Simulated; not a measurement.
# Mo2P2, PBE with spin-orbit coupling: a self-consistent calculation at fixed positions

Program: an electronic-structure code (development build), plane waves with its own PAW datasets. The cell is strained, with displaced atoms. It was generated, and needn't be a real material.

## Input

Lengths are in Å, energies in eV and positions fractional. Keys for the starting density, mixing and convergence are left out.

```yaml
crystal:
  lattice:
    - [3.269555, -0.002541, -0.001465]
    - [-1.638428, 2.8347, 3.233981]
    - [1.635528, -2.829721, 3.228161]
  atoms:
    - { symbol: Mo, position: [0.052508, 0.992736, 0.963239] }
    - { symbol: Mo, position: [0.03977, 0.494988, 0.454767] }
    - { symbol: P, position: [0.324119, 0.096325, 0.422086] }
    - { symbol: P, position: [0.377999, 0.587806, 0.8982] }
kpoints:
  mp_grid: { grid: [6, 4, 4], shift: [0.0, 0.5, 0.5] }
magnetization:
  noncollinear: true
  spin_orbit: true
scf:
  occupations: { method: fermi_dirac, width: 0.0389 }
hamiltonian:
  pseudopotentials: { kind: paw_fr }
  xc: pbe
basis:
  ecutwfc: 420
```

## Result

- Free energy: -11427.9712 eV per cell, -2856.9928 eV per atom (its zero depends on the PAW datasets)
- Energy extrapolated to zero smearing: -11427.9658 eV per cell
- Valence electrons: 38
- k-points at the start of the run: 48
- Spin: spinor wavefunctions, with every site's spin moment under 0.01 μB

Electrons near each atom are the smooth valence density's integral over a sphere (radii in Å: Mo 1.40, P 1.39). The spheres may overlap, only waves up to 11 Å⁻¹ are summed, and the values aren't ionic charges.

| Atom | Electrons |
|---|---|
| Mo 1 | 12.89 |
| Mo 2 | 12.92 |
| P 3 | 5.18 |
| P 4 | 5.11 |

Long-wave Fourier components of the smooth valence density, as its integral over the cell times exp(-iG·r), in electrons:

| h k l | d, Å | Re | Im |
|---|---|---|---|
| 0 1 0 | 4.262 | -0.10 | 0.00 |
| 0 0 1 | 4.255 | -0.10 | -0.14 |
| 0 1 1 | 3.231 | 11.8 | 5.02 |
| 1 -1 0 | 2.918 | 0.43 | -0.71 |
| 1 0 1 | 2.916 | -0.34 | -0.97 |
| 1 -1 1 | 2.833 | 12.9 | 1.62 |
| 0 1 -1 | 2.831 | 12.8 | -0.38 |
| 1 0 0 | 2.829 | 12.0 | -6.56 |
| 1 -2 0 | 2.132 | 9.54 | -4.34 |
| 0 2 0 | 2.131 | 10.0 | -0.18 |
| 1 -1 -1 | 2.129 | 8.58 | -4.55 |
| 1 1 1 | 2.129 | 10.3 | 0.89 |
| 1 0 2 | 2.129 | 9.83 | 1.26 |
| 0 0 2 | 2.128 | 8.81 | 5.64 |

This state isn't known to be the ground state.
